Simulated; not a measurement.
# BrBi2NbF4, PBE +U with spin-orbit coupling: a self-consistent calculation at fixed positions

Program: an electronic-structure code (development build), plane waves with its own PAW datasets. The cell is a known structure type with other elements put in, at an estimated volume. It was generated, and needn't be a real material.

## Input

Lengths are in Å, energies in eV and positions fractional. Keys for the starting density, mixing and convergence are left out.

```yaml
crystal:
  lattice:
    - [3.809223, 0.0, 0.0]
    - [0.0, 3.809223, 0.0]
    - [0.0, 0.0, 8.96259]
  atoms:
    - { symbol: Br, position: [0.0, 0.0, 0.5] }
    - { symbol: Bi, position: [0.5, 0.5, 0.7257] }
    - { symbol: Bi, position: [0.5, 0.5, 0.2743] }
    - { symbol: Nb, position: [0.0, 0.0, 0.0], spin: 1, spin_axis: [1.0, 0.0, 0.0] }
    - { symbol: F, position: [0.5, 0.0, 0.847] }
    - { symbol: F, position: [0.0, 0.5, 0.847] }
    - { symbol: F, position: [0.5, 0.0, 0.153] }
    - { symbol: F, position: [0.0, 0.5, 0.153] }
kpoints:
  mp_grid: { grid: [5, 5, 2], shift: [0.0, 0.0, 0.5] }
magnetization:
  noncollinear: true
  spin_orbit: true
scf:
  occupations: { method: fermi_dirac }
hamiltonian:
  pseudopotentials: { kind: paw_fr }
  xc: pbe
  hubbard:
    projectors: all-electron-ortho-atomic
    sites: [{ species: Nb, l: d, u_eff: 3.82 }]
basis:
  ecutwfc: 420
```

## Result

- Free energy: -35440.0061 eV per cell, -4430.0008 eV per atom (its zero depends on the PAW datasets)
- Energy extrapolated to zero smearing: -35439.9500 eV per cell
- Valence electrons: 78
- k-points at the start of the run: 9
- Spin: spinor wavefunctions
- Total spin moment of the cell: about (1.6, 0.0, 0.0) μB

Electrons near each atom are the smooth valence density's integral over a sphere (radii in Å: Br 1.40, Bi 1.40, Nb 1.40, F 0.96). The spheres may overlap, only waves up to 11 Å⁻¹ are summed, and the values aren't ionic charges. The spin moments are the program's own, under a smooth weight round each atom that overlaps its neighbours', so an atom can show some of a neighbour's spin and they needn't add up to the total.

| Atom | Electrons | Spin moment (x, y, z), μB |
|---|---|---|
| Br 1 | 6.05 | 0.01, 0.00, 0.00 |
| Bi 2 | 12.97 | 0.01, 0.00, 0.00 |
| Bi 3 | 12.97 | 0.01, 0.00, 0.00 |
| Nb 4 | 11.13 | 0.94, 0.00, 0.00 |
| F 5 | 6.80 | 0.07, 0.00, 0.00 |
| F 6 | 6.80 | 0.08, 0.00, 0.00 |
| F 7 | 6.80 | 0.07, 0.00, 0.00 |
| F 8 | 6.80 | 0.08, 0.00, 0.00 |

Eigenvalues of the Hubbard occupation matrices (spin and orbital together):

- Nb 4 4d: 0.05 0.10 0.11 0.12 0.12 0.14 0.14 0.98 0.99 1.00

Long-wave Fourier components of the smooth valence density, as its integral over the cell times exp(-iG·r), in electrons:

| h k l | d, Å | Re | Im |
|---|---|---|---|
| 0 0 1 | 8.963 | 16.8 | 0.00 |
| 0 0 2 | 4.481 | -15.0 | 0.00 |
| 0 1 0 | 3.809 | -7.23 | 0.00 |
| 1 0 0 | 3.809 | -7.21 | 0.00 |
| 0 1 1 | 3.506 | 6.92 | 0.00 |
| 0 1 -1 | 3.506 | 6.92 | 0.00 |
| 1 0 1 | 3.506 | 6.95 | 0.00 |
| 1 0 -1 | 3.506 | 6.95 | 0.00 |
| 0 0 3 | 2.987 | -9.81 | 0.00 |
| 0 1 2 | 2.902 | 23.8 | 0.00 |
| 0 1 -2 | 2.902 | 23.8 | 0.00 |
| 1 0 2 | 2.902 | 23.8 | 0.00 |
| 1 0 -2 | 2.902 | 23.8 | 0.00 |
| 1 1 0 | 2.693 | 1.96 | 0.00 |

This state isn't known to be the ground state.
